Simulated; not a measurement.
# PdI2Cs2Br4, r2SCAN: a self-consistent calculation at fixed positions

Program: an electronic-structure code (development build), plane waves with its own PAW datasets. The cell is a slab in vacuum. It was generated, and needn't be a real material.

## Input

Lengths are in Å, energies in eV and positions fractional. Keys for the starting density, mixing and convergence are left out.

```yaml
crystal:
  lattice:
    - [7.496048, 0.0, 0.0]
    - [-2.897911, -7.110386, 0.0]
    - [0.0, 0.0, 21.38729991]
  atoms:
    - { symbol: Pd, position: [0.223569, 0.756109, 0.50051356], spin: 1.0 }
    - { symbol: I, position: [0.007145, 0.95222, 0.60256788], spin: 0.0 }
    - { symbol: I, position: [0.39554, 0.578036, 0.39743212], spin: 0.0 }
    - { symbol: Cs, position: [0.868724, 0.14796, 0.431576], spin: 0.0 }
    - { symbol: Cs, position: [0.583276, 0.416491, 0.57830948], spin: 0.0 }
    - { symbol: Br, position: [0.509447, 0.888341, 0.56222944], spin: 0.0 }
    - { symbol: Br, position: [0.086619, 0.461126, 0.56347372], spin: 0.0 }
    - { symbol: Br, position: [0.936271, 0.658853, 0.44409844], spin: 0.0 }
    - { symbol: Br, position: [0.322521, 0.062168, 0.44442209], spin: 0.0 }
kpoints:
  mp_grid: { grid: [3, 3, 1], shift: [0.0, 0.0, 0.0] }
magnetization:
  spin_polarized: true
scf:
  occupations: { method: methfessel_paxton, width: 0.016 }
hamiltonian:
  pseudopotentials: { kind: paw }
  xc: r2scan
efield:
  axis: 3
  dipole_correction: true
  amplitude: -0.07
basis:
  ecutwfc: 500
```

## Result

- Free energy: -44593.1997 eV per cell, -4954.8000 eV per atom (its zero depends on the PAW datasets)
- Energy extrapolated to zero smearing: -44593.1997 eV per cell
- Valence electrons: 98
- k-points at the start of the run: 5
- Spin: collinear
- Total spin moment of the cell: about 0.0 μB

Electrons near each atom are the smooth valence density's integral over a sphere (radii in Å: Pd 1.40, I 1.40, Cs 1.40, Br 1.40). The spheres may overlap, only waves up to 11 Å⁻¹ are summed, and the values aren't ionic charges. The spin moments are the program's own, from other spheres that don't overlap.

| Atom | Electrons | Spin moment, μB |
|---|---|---|
| Pd 1 | 17.28 | 0.08 |
| I 2 | 14.96 | -0.42 |
| I 3 | 14.96 | 0.31 |
| Cs 4 | 6.67 | 0.00 |
| Cs 5 | 6.67 | 0.00 |
| Br 6 | 6.13 | -0.02 |
| Br 7 | 6.08 | -0.01 |
| Br 8 | 6.17 | 0.01 |
| Br 9 | 6.07 | 0.01 |

Long-wave Fourier components of the smooth valence density, as its integral over the cell times exp(-iG·r), in electrons:

| h k l | d, Å | Re | Im |
|---|---|---|---|
| 0 0 1 | 21.387 | -86.0 | 1.14 |
| 0 0 2 | 10.694 | 55.4 | -1.61 |
| 0 0 3 | 7.129 | -18.8 | 1.13 |
| 0 1 0 | 7.110 | 0.97 | 24.3 |
| 1 0 0 | 6.942 | 6.64 | -23.4 |
| 0 1 1 | 6.747 | -0.13 | -11.3 |
| 0 1 -1 | 6.747 | -1.94 | -33.2 |
| 1 0 1 | 6.603 | -10.6 | 31.9 |
| 1 0 -1 | 6.603 | -1.51 | 11.4 |
| 1 -1 0 | 6.295 | -3.12 | 2.66 |
| 1 -1 1 | 6.038 | 16.0 | 2.89 |
| 1 -1 -1 | 6.038 | -2.81 | -5.13 |
| 0 1 2 | 5.921 | -0.02 | 1.20 |
| 0 1 -2 | 5.921 | 2.41 | 33.2 |

This state isn't known to be the ground state.
